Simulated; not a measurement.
# AuTmIn, r2SCANh: a self-consistent calculation at fixed positions

Program: an electronic-structure code (development build), plane waves with its own PAW datasets. The cell is a known structure type with other elements put in, at an estimated volume. It was generated, and needn't be a real material.

## Input

Lengths are in Å, energies in eV and positions fractional. Keys for the starting density, mixing and convergence are left out.

```yaml
crystal:
  lattice:
    - [0.0, 3.253119, 3.253119]
    - [3.253119, 0.0, 3.253119]
    - [3.253119, 3.253119, 0.0]
  atoms:
    - { symbol: Au, position: [0.25, 0.25, 0.25] }
    - { symbol: Tm, position: [0.5, 0.5, 0.5] }
    - { symbol: In, position: [0.0, 0.0, 0.0] }
kpoints:
  mp_grid: { grid: [3, 3, 3], shift: [0, 0, 0] }
magnetization:
  spin_polarized: false
scf:
  occupations: { method: cold, width: 0.0281 }
hamiltonian:
  pseudopotentials: { kind: paw }
  xc: r2scanh
basis:
  ecutwfc: 500
```

## Result

The hybrid ran on the mesh above. Its free energy and density were then corrected to a 5×5×5 mesh, by adding the change that an r2SCAN run showed between the two meshes.

- Free energy: -31694.8601 eV per cell, -10564.9534 eV per atom (its zero depends on the PAW datasets)
- Valence electrons: 55
- Spin: not polarised

Electrons near each atom are the smooth valence density's integral over a sphere (radii in Å: Au 1.40, Tm 1.40, In 1.40). The spheres may overlap, only waves up to 11 Å⁻¹ are summed, and the values aren't ionic charges.

| Atom | Electrons |
|---|---|
| Au 1 | 18.16 |
| Tm 2 | 20.83 |
| In 3 | 11.65 |

Long-wave Fourier components of the smooth valence density, as the integral over the cell of the density times exp(-iG·r), in electrons:

| h k l | d, Å | Re | Im |
|---|---|---|---|
| 0 0 1 | 3.756 | -8.61 | -13.9 |
| 0 1 0 | 3.756 | -8.61 | -13.9 |
| 1 0 0 | 3.756 | -8.61 | -13.9 |
| 1 1 1 | 3.756 | -8.61 | 13.9 |
| 0 1 1 | 3.253 | 12.0 | 0.00 |
| 1 0 1 | 3.253 | 12.0 | 0.00 |
| 1 1 0 | 3.253 | 12.0 | 0.00 |
| 0 1 -1 | 2.300 | 27.5 | 0.00 |
| 1 0 -1 | 2.300 | 27.5 | 0.00 |
| 1 1 2 | 2.300 | 27.5 | 0.00 |
| 1 2 1 | 2.300 | 27.5 | 0.00 |
| 1 -1 0 | 2.300 | 27.5 | 0.00 |
| 2 1 1 | 2.300 | 27.5 | 0.00 |
| 0 1 2 | 1.962 | -6.83 | 6.70 |

A later search on this cell and these settings reached a state 37 meV per atom lower, so the state above isn't the ground state. Spin polarisation was switched off, and a magnetic state may lie much lower.
